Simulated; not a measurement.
# NbNi3, a composed functional: a self-consistent calculation at fixed positions

Program: an electronic-structure code (development build), plane waves with its own PAW datasets. The cell matches entry 1521755 of the Crystallography Open Database, at 0.977 times its volume per atom.

## Input

Lengths are in Å, energies in eV and positions fractional. Keys for the starting density, mixing and convergence are left out.

```yaml
crystal:
  lattice:
    - [-1.79594732, 1.79594732, 3.67623471]
    - [1.79594732, -1.79594732, 3.67623471]
    - [1.79594732, 1.79594732, -3.67623471]
  atoms:
    - { symbol: Nb, position: [0.0, 0.0, 0.0], spin: 1.0 }
    - { symbol: Ni, position: [0.5, 0.5, 0.0], spin: 2.0 }
    - { symbol: Ni, position: [0.75, 0.25, 0.5], spin: 2.0 }
    - { symbol: Ni, position: [0.25, 0.75, 0.5], spin: 2.0 }
kpoints:
  mp_grid: { grid: [3, 3, 4], shift: [0, 0, 0] }
magnetization:
  spin_polarized: true
scf:
  occupations: { method: fermi_dirac }
hamiltonian:
  pseudopotentials: { kind: paw }
  xc:
    exchange: hjs_pbesol
    correlation: pbesol
    exx: { coeff: 0.152, omega: 0.2 }
basis:
  ecutwfc: 420
```

## Result

The hybrid ran on the mesh above. Its free energy and density were then corrected to a 6×6×7 mesh, by adding the change that a PBEsol run showed between the two meshes.

- Free energy: -21936.7524 eV per cell, -5484.1881 eV per atom (its zero depends on the PAW datasets)
- Valence electrons: 67
- k-points at the start of the run: 14
- Spin: collinear, with every site's spin moment under 0.01 μB

Electrons near each atom are the smooth valence density's integral over a sphere (radii in Å: Nb 1.40, Ni 1.38). The spheres may overlap, only waves up to 11 Å⁻¹ are summed, and the values aren't ionic charges.

| Atom | Electrons |
|---|---|
| Nb 1 | 11.61 |
| Ni 2 | 18.15 |
| Ni 3 | 18.10 |
| Ni 4 | 18.10 |

Long-wave Fourier components of the smooth valence density, as the integral over the cell of the density times exp(-iG·r), in electrons:

| h k l | d, Å | Re | Im |
|---|---|---|---|
| 1 1 -1 | 3.676 | -6.68 | 0.00 |
| 1 0 -1 | 3.227 | -6.86 | 0.00 |
| 0 1 0 | 3.227 | -6.86 | 0.00 |
| 0 1 -1 | 3.227 | -6.86 | 0.00 |
| 1 0 0 | 3.227 | -6.86 | 0.00 |
| 0 0 1 | 2.540 | -7.01 | 0.00 |
| 1 -1 0 | 2.540 | -7.01 | 0.00 |
| 1 1 -2 | 2.090 | 36.5 | 0.00 |
| 2 0 -1 | 2.090 | 36.5 | 0.00 |
| 0 2 -1 | 2.090 | 36.5 | 0.00 |
| 1 1 0 | 2.090 | 36.5 | 0.00 |
| 2 1 -2 | 2.025 | -6.81 | 0.00 |
| 1 2 -2 | 2.025 | -6.81 | 0.00 |
| 1 2 -1 | 2.025 | -6.82 | 0.00 |

This state isn't known to be the ground state.
